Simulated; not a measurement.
# Bi4Ge4, PBE: a self-consistent calculation at fixed positions

Program: an electronic-structure code (development build), plane waves with its own PAW datasets. The cell is a known structure type with other elements put in, then strained and with its atoms displaced. It was generated, and needn't be a real material.

## Input

Lengths are in Å, energies in eV and positions fractional. Keys for the starting density, mixing and convergence are left out.

```yaml
crystal:
  lattice:
    - [7.375477, -0.066422, 0.001778]
    - [-0.059336, 6.910606, -0.07296]
    - [0.000988, -0.045381, 3.990172]
  atoms:
    - { symbol: Bi, position: [0.231838, 0.08431, 0.256038] }
    - { symbol: Bi, position: [0.838726, 0.036152, 0.732128] }
    - { symbol: Bi, position: [0.724542, 0.442732, 0.820075] }
    - { symbol: Bi, position: [0.326553, 0.572791, 0.301222] }
    - { symbol: Ge, position: [0.571757, 0.209789, 0.241214] }
    - { symbol: Ge, position: [0.452377, 0.847952, 0.782711] }
    - { symbol: Ge, position: [0.033005, 0.287542, 0.686739] }
    - { symbol: Ge, position: [0.913282, 0.682841, 0.341143] }
kpoints:
  mp_grid: { grid: [3, 3, 5], shift: [0.5, 0.0, 0.5] }
magnetization:
  spin_polarized: false
scf:
  occupations: { method: fermi_dirac }
  lower_state_search: "off"
hamiltonian:
  pseudopotentials: { kind: paw }
  xc: pbe
basis:
  ecutwfc: 420
```

## Result

- Free energy: -66760.1277 eV per cell, -8345.0160 eV per atom (its zero depends on the PAW datasets)
- Energy extrapolated to zero smearing: -66760.0506 eV per cell
- Valence electrons: 116
- k-points at the start of the run: 23
- Spin: not polarised

Electrons near each atom are the smooth valence density's integral over a sphere (radii in Å: Bi 1.40, Ge 1.40). The spheres may overlap, only waves up to 11 Å⁻¹ are summed, and the values aren't ionic charges.

| Atom | Electrons |
|---|---|
| Bi 1 | 12.93 |
| Bi 2 | 13.11 |
| Bi 3 | 13.02 |
| Bi 4 | 12.81 |
| Ge 5 | 12.92 |
| Ge 6 | 12.68 |
| Ge 7 | 13.34 |
| Ge 8 | 12.61 |

Long-wave Fourier components of the smooth valence density, as its integral over the cell times exp(-iG·r), in electrons:

| h k l | d, Å | Re | Im |
|---|---|---|---|
| 1 0 0 | 7.375 | 0.00 | 5.28 |
| 0 1 0 | 6.909 | 2.39 | -11.0 |
| 1 -1 0 | 5.087 | -7.46 | 0.25 |
| 1 1 0 | 4.998 | 2.18 | -9.23 |
| 0 0 1 | 3.990 | -7.80 | 0.24 |
| 2 0 0 | 3.687 | 2.25 | 14.0 |
| 1 0 1 | 3.509 | -29.8 | 11.5 |
| 1 0 -1 | 3.509 | 7.36 | -4.69 |
| 0 1 -1 | 3.488 | -0.81 | -7.87 |
| 0 2 0 | 3.454 | -3.87 | -11.3 |
| 0 1 1 | 3.422 | 5.31 | 3.33 |
| 2 -1 0 | 3.277 | 31.2 | -1.09 |
| 2 1 0 | 3.229 | -24.2 | 2.34 |
| 1 -1 1 | 3.164 | -33.9 | -11.0 |

This state isn't known to be the ground state.
